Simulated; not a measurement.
# Ag2In, PBE0 with spin-orbit coupling: a self-consistent calculation at fixed positions

Program: an electronic-structure code (development build), plane waves with its own PAW datasets. The cell is a crystal's, with a point defect. It was generated, and needn't be a real material.

## Input

Lengths are in Å, energies in eV and positions fractional. Keys for the starting density, mixing and convergence are left out.

```yaml
crystal:
  lattice:
    - [0.048812, 3.541432, 3.611748]
    - [3.534405, 0.063072, 3.597487]
    - [3.524456, 3.517222, 0.073022]
  atoms:
    - { symbol: Ag, position: [0.254009, 0.266027, 0.239894] }
    - { symbol: Ag, position: [0.749341, 0.75575, 0.752615] }
    - { symbol: In, position: [0.512314, 0.496812, 0.496462] }
kpoints:
  mp_grid: { grid: [3, 3, 3], shift: [0, 0, 0] }
magnetization:
  noncollinear: true
  spin_orbit: true
scf:
  occupations: { method: gaussian, width: 0.0566 }
hamiltonian:
  pseudopotentials: { kind: paw_fr }
  xc: pbe0
basis:
  ecutwfc: 420
```

## Result

The hybrid ran on the mesh above. Its free energy and density were then corrected to a 5×5×5 mesh, by adding the change that a PBE run showed between the two meshes.

- Free energy: -20782.5893 eV per cell, -6927.5298 eV per atom (its zero depends on the PAW datasets)
- Valence electrons: 51
- k-points at the start of the run: 14
- Spin: spinor wavefunctions, with every site's spin moment under 0.01 μB

Electrons near each atom are the smooth valence density's integral over a sphere (radii in Å: Ag 1.40, In 1.40). The spheres may overlap, only waves up to 11 Å⁻¹ are summed, and the values aren't ionic charges.

| Atom | Electrons |
|---|---|
| Ag 1 | 17.90 |
| Ag 2 | 17.90 |
| In 3 | 11.30 |

Long-wave Fourier components of the smooth valence density, as the integral over the cell of the density times exp(-iG·r), in electrons:

| h k l | d, Å | Re | Im |
|---|---|---|---|
| 1 1 1 | 4.139 | -9.18 | 0.32 |
| 1 0 0 | 4.064 | -9.70 | 0.72 |
| 0 1 0 | 4.042 | -10.2 | -0.12 |
| 0 0 1 | 4.027 | -8.03 | -0.18 |
| 1 1 0 | 3.567 | -19.5 | 1.73 |
| 0 1 1 | 3.505 | -19.4 | 1.62 |
| 1 0 1 | 3.497 | -19.4 | -0.84 |
| 2 1 1 | 2.528 | 28.2 | -2.16 |
| 1 2 1 | 2.521 | 28.1 | -2.80 |
| 1 1 2 | 2.489 | 27.9 | -0.77 |
| 1 0 -1 | 2.480 | 27.7 | -1.35 |
| 0 1 -1 | 2.467 | 27.5 | -1.98 |
| 1 -1 0 | 2.462 | 27.5 | 0.64 |
| 2 2 1 | 2.170 | -6.28 | 0.62 |

This state isn't known to be the ground state.
